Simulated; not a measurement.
# ScFAg2, a composed functional: a self-consistent calculation at fixed positions

Program: an electronic-structure code (development build), plane waves with its own PAW datasets. The cell is a known structure type with other elements put in, then strained and with its atoms displaced. It was generated, and needn't be a real material.

## Input

Lengths are in Å, energies in eV and positions fractional. Keys for the starting density, mixing and convergence are left out.

```yaml
crystal:
  lattice:
    - [0.023795, 3.148438, 3.183168]
    - [3.064741, 0.035405, 3.171557]
    - [3.061735, 3.133822, 0.038411]
  atoms:
    - { symbol: Sc, position: [0.502472, 0.451345, 0.529846] }
    - { symbol: F, position: [0.941991, 0.916219, 0.081181] }
    - { symbol: Ag, position: [0.315673, 0.19473, 0.231366] }
    - { symbol: Ag, position: [0.823743, 0.716882, 0.733279] }
kpoints:
  mp_grid: { grid: [5, 5, 5], shift: [0.5, 0.0, 0.5] }
magnetization:
  spin_polarized: false
scf:
  occupations: { method: cold, width: 0.0124 }
  lower_state_search: "off"
hamiltonian:
  pseudopotentials: { kind: paw }
  xc: { exchange: { rpbe: 0.12, pbe: 0.88 }, correlation: pbe }
basis:
  ecutwfc: 420
```

## Result

- Free energy: -18125.4993 eV per cell, -4531.3748 eV per atom (its zero depends on the PAW datasets)
- Energy extrapolated to zero smearing: -18125.4993 eV per cell
- Valence electrons: 56
- k-points at the start of the run: 63
- Spin: not polarised

Electrons near each atom are the smooth valence density's integral over a sphere (radii in Å: Sc 1.40, F 0.96, Ag 1.40). The spheres may overlap, only waves up to 11 Å⁻¹ are summed, and the values aren't ionic charges.

| Atom | Electrons |
|---|---|
| Sc 1 | 9.81 |
| F 2 | 6.65 |
| Ag 3 | 18.26 |
| Ag 4 | 18.26 |

Long-wave Fourier components of the smooth valence density, as its integral over the cell times exp(-iG·r), in electrons:

| h k l | d, Å | Re | Im |
|---|---|---|---|
| 1 1 1 | 3.628 | -4.61 | 1.57 |
| 1 0 0 | 3.591 | -1.02 | 1.87 |
| 0 1 0 | 3.575 | 0.11 | 1.31 |
| 0 0 1 | 3.570 | -1.74 | -1.50 |
| 1 1 0 | 3.158 | -15.9 | 10.3 |
| 1 0 1 | 3.123 | -12.7 | 6.19 |
| 0 1 1 | 3.051 | -11.7 | -8.77 |
| 2 1 1 | 2.238 | 24.8 | -5.49 |
| 1 2 1 | 2.204 | 25.1 | 9.51 |
| 0 1 -1 | 2.203 | 24.9 | 9.08 |
| 1 1 2 | 2.190 | 27.5 | 0.20 |
| 1 0 -1 | 2.185 | 23.2 | -5.62 |
| 1 -1 0 | 2.175 | 22.6 | -14.3 |
| 2 2 1 | 1.910 | 0.60 | 1.44 |

This state isn't known to be the ground state.
